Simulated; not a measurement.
# NIrCa3, HSE06: a self-consistent calculation at fixed positions

Program: an electronic-structure code (development build), plane waves with its own PAW datasets. The cell is a known structure type with other elements put in, at an estimated volume. It was generated, and needn't be a real material.

## Input

Lengths are in Å, energies in eV and positions fractional. Keys for the starting density, mixing and convergence are left out.

```yaml
crystal:
  lattice:
    - [4.83365, 0.0, 0.0]
    - [0.0, 4.83365, 0.0]
    - [0.0, 0.0, 4.83365]
  atoms:
    - { symbol: "N", position: [0.0, 0.0, 0.0] }
    - { symbol: Ir, position: [0.5, 0.5, 0.5] }
    - { symbol: Ca, position: [0.0, 0.5, 0.5] }
    - { symbol: Ca, position: [0.5, 0.0, 0.5] }
    - { symbol: Ca, position: [0.5, 0.5, 0.0] }
kpoints:
  mp_grid: { grid: [2, 2, 2], shift: [0, 0, 0] }
magnetization:
  spin_polarized: false
scf:
  occupations: { method: fermi_dirac }
hamiltonian:
  pseudopotentials: { kind: paw }
  xc: hse06
basis:
  ecutwfc: 420
```

## Result

The hybrid ran on the mesh above. Its free energy and density were then corrected to a 4×4×4 mesh, by adding the change that a PBE run showed between the two meshes.

- Free energy: -17768.2464 eV per cell, -3553.6493 eV per atom (its zero depends on the PAW datasets)
- Valence electrons: 52
- k-points at the start of the run: 4
- Spin: not polarised

Electrons near each atom are the smooth valence density's integral over a sphere (radii in Å: N 1.02, Ir 1.40, Ca 1.40). The spheres may overlap, only waves up to 11 Å⁻¹ are summed, and the values aren't ionic charges.

| Atom | Electrons |
|---|---|
| N 1 | 4.31 |
| Ir 2 | 16.82 |
| Ca 3 | 8.87 |
| Ca 4 | 8.87 |
| Ca 5 | 8.87 |

Long-wave Fourier components of the smooth valence density, as its integral over the cell times exp(-iG·r), in electrons:

| h k l | d, Å | Re | Im |
|---|---|---|---|
| 0 0 1 | 4.834 | -17.0 | 0.00 |
| 0 1 0 | 4.834 | -17.0 | 0.00 |
| 1 0 0 | 4.834 | -17.0 | 0.00 |
| 0 1 1 | 3.418 | 9.18 | 0.00 |
| 0 1 -1 | 3.418 | 9.18 | 0.00 |
| 1 0 1 | 3.418 | 9.18 | 0.00 |
| 1 0 -1 | 3.418 | 9.18 | 0.00 |
| 1 1 0 | 3.418 | 9.18 | 0.00 |
| 1 -1 0 | 3.418 | 9.18 | 0.00 |
| 1 1 1 | 2.791 | 9.60 | 0.00 |
| 1 1 -1 | 2.791 | 9.60 | 0.00 |
| 1 -1 1 | 2.791 | 9.60 | 0.00 |
| 1 -1 -1 | 2.791 | 9.60 | 0.00 |
| 0 0 2 | 2.417 | 24.2 | 0.00 |

This state isn't known to be the ground state.
